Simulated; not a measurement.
# Zn4Na4Sb3Au, PBE: a self-consistent calculation at fixed positions

Program: an electronic-structure code (development build), plane waves with its own PAW datasets. The cell is a crystal's, with a point defect. It was generated, and needn't be a real material.

## Input

Lengths are in Å, energies in eV and positions fractional. Keys for the starting density, mixing and convergence are left out.

```yaml
crystal:
  lattice:
    - [8.579971, 0.04063, 0.055107]
    - [0.020315, 4.392778, 0.005008]
    - [0.046481, 0.008448, 7.292406]
  atoms:
    - { symbol: Zn, position: [0.372501, 0.26041, 0.519506] }
    - { symbol: Zn, position: [0.857246, 0.301046, 0.478804] }
    - { symbol: Zn, position: [0.133713, 0.753949, 0.504995] }
    - { symbol: Zn, position: [0.631443, 0.713052, 0.500308] }
    - { symbol: Na, position: [0.132426, 0.260116, 0.127966] }
    - { symbol: Na, position: [0.627674, 0.206074, 0.163572] }
    - { symbol: Na, position: [0.380587, 0.788414, 0.8383] }
    - { symbol: Na, position: [0.856339, 0.806417, 0.850833] }
    - { symbol: Sb, position: [0.138252, 0.261502, 0.72627] }
    - { symbol: Au, position: [0.623214, 0.241997, 0.704733] }
    - { symbol: Sb, position: [0.37304, 0.795153, 0.313593] }
    - { symbol: Sb, position: [0.874403, 0.689745, 0.293379] }
kpoints:
  mp_grid: { grid: [2, 4, 3], shift: [0.0, 0.0, 0.5] }
magnetization:
  spin_polarized: false
scf:
  occupations: { method: fermi_dirac }
  lower_state_search: "off"
hamiltonian:
  pseudopotentials: { kind: paw }
  xc: pbe
basis:
  ecutwfc: 420
```

## Result

- Free energy: -51825.4926 eV per cell, -4318.7911 eV per atom (its zero depends on the PAW datasets)
- Energy extrapolated to zero smearing: -51825.4141 eV per cell
- Valence electrons: 148
- k-points at the start of the run: 14
- Spin: not polarised

Electrons near each atom are the smooth valence density's integral over a sphere (radii in Å: Zn 1.40, Na 1.40, Sb 1.40, Au 1.40). The spheres may overlap, only waves up to 11 Å⁻¹ are summed, and the values aren't ionic charges.

| Atom | Electrons |
|---|---|
| Zn 1 | 11.46 |
| Zn 2 | 11.58 |
| Zn 3 | 11.37 |
| Zn 4 | 11.40 |
| Na 5 | 8.28 |
| Na 6 | 8.27 |
| Na 7 | 8.29 |
| Na 8 | 8.25 |
| Sb 9 | 13.27 |
| Au 10 | 17.91 |
| Sb 11 | 13.35 |
| Sb 12 | 13.47 |

Long-wave Fourier components of the smooth valence density, as its integral over the cell times exp(-iG·r), in electrons:

| h k l | d, Å | Re | Im |
|---|---|---|---|
| 1 0 0 | 8.579 | -5.78 | 3.08 |
| 0 0 1 | 7.292 | -40.8 | 5.63 |
| 1 0 1 | 5.591 | 6.05 | -6.85 |
| 1 0 -1 | 5.521 | 3.40 | 3.77 |
| 0 1 0 | 4.393 | -0.91 | -4.88 |
| 2 0 0 | 4.290 | -8.43 | -3.68 |
| 1 1 0 | 3.925 | -5.60 | -2.01 |
| 1 -1 0 | 3.895 | -8.72 | -8.08 |
| 0 1 1 | 3.766 | 28.0 | 1.05 |
| 0 1 -1 | 3.759 | -11.2 | -5.79 |
| 2 0 1 | 3.718 | 23.6 | -3.04 |
| 2 0 -1 | 3.677 | -17.2 | -0.77 |
| 0 0 2 | 3.646 | -9.98 | 1.71 |
| 1 1 1 | 3.467 | -11.2 | 7.69 |

This state isn't known to be the ground state.
